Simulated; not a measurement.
# Sm2Bi2, PBE: a self-consistent calculation at fixed positions

Program: an electronic-structure code (development build), plane waves with its own PAW datasets. The cell is disordered. It was generated, and needn't be a real material.

## Input

Lengths are in Å, energies in eV and positions fractional. Keys for the starting density, mixing and convergence are left out.

```yaml
crystal:
  lattice:
    - [4.250804, -0.708163, -0.45427]
    - [1.023908, 5.90207, -0.088375]
    - [-0.608914, 0.439069, 5.164892]
  atoms:
    - { symbol: Sm, position: [0.850135, 0.252443, 0.80172] }
    - { symbol: Sm, position: [0.690264, 0.883755, 0.292913] }
    - { symbol: Bi, position: [0.236063, 0.416634, 0.36065] }
    - { symbol: Bi, position: [0.085671, 0.744667, 0.872138] }
kpoints:
  mp_grid: { grid: [4, 3, 4], shift: [0.0, 0.5, 0.5] }
magnetization:
  spin_polarized: false
scf:
  occupations: { method: fermi_dirac }
  lower_state_search: "off"
hamiltonian:
  pseudopotentials: { kind: paw }
  xc: pbe
basis:
  ecutwfc: 420
```

## Result

- Free energy: -41274.8454 eV per cell, -10318.7114 eV per atom (its zero depends on the PAW datasets)
- Energy extrapolated to zero smearing: -41274.0302 eV per cell
- Valence electrons: 62
- k-points at the start of the run: 24
- Spin: not polarised

Electrons near each atom are the smooth valence density's integral over a sphere (radii in Å: Sm 1.40, Bi 1.40). The spheres may overlap, only waves up to 11 Å⁻¹ are summed, and the values aren't ionic charges.

| Atom | Electrons |
|---|---|
| Sm 1 | 13.75 |
| Sm 2 | 13.71 |
| Bi 3 | 12.95 |
| Bi 4 | 13.02 |

Long-wave Fourier components of the smooth valence density, as its integral over the cell times exp(-iG·r), in electrons:

| h k l | d, Å | Re | Im |
|---|---|---|---|
| 0 1 0 | 5.983 | -1.61 | 1.86 |
| 0 0 1 | 5.070 | 1.30 | -0.72 |
| 1 0 0 | 4.214 | 12.6 | 3.54 |
| 0 1 1 | 3.970 | 9.23 | 3.58 |
| 0 1 -1 | 3.773 | -2.63 | 6.17 |
| 1 0 -1 | 3.690 | 10.7 | -11.9 |
| 1 1 0 | 3.478 | -1.76 | 13.9 |
| 1 -1 0 | 3.413 | -5.51 | 15.3 |
| 1 -1 -1 | 3.169 | -22.8 | 5.81 |
| 1 1 -1 | 3.113 | 1.25 | -23.1 |
| 0 2 0 | 2.991 | -11.6 | 15.3 |
| 1 0 1 | 2.924 | 4.66 | 14.2 |
| 1 1 1 | 2.673 | 16.3 | 16.0 |
| 0 2 1 | 2.637 | 2.47 | -21.3 |

This state isn't known to be the ground state.
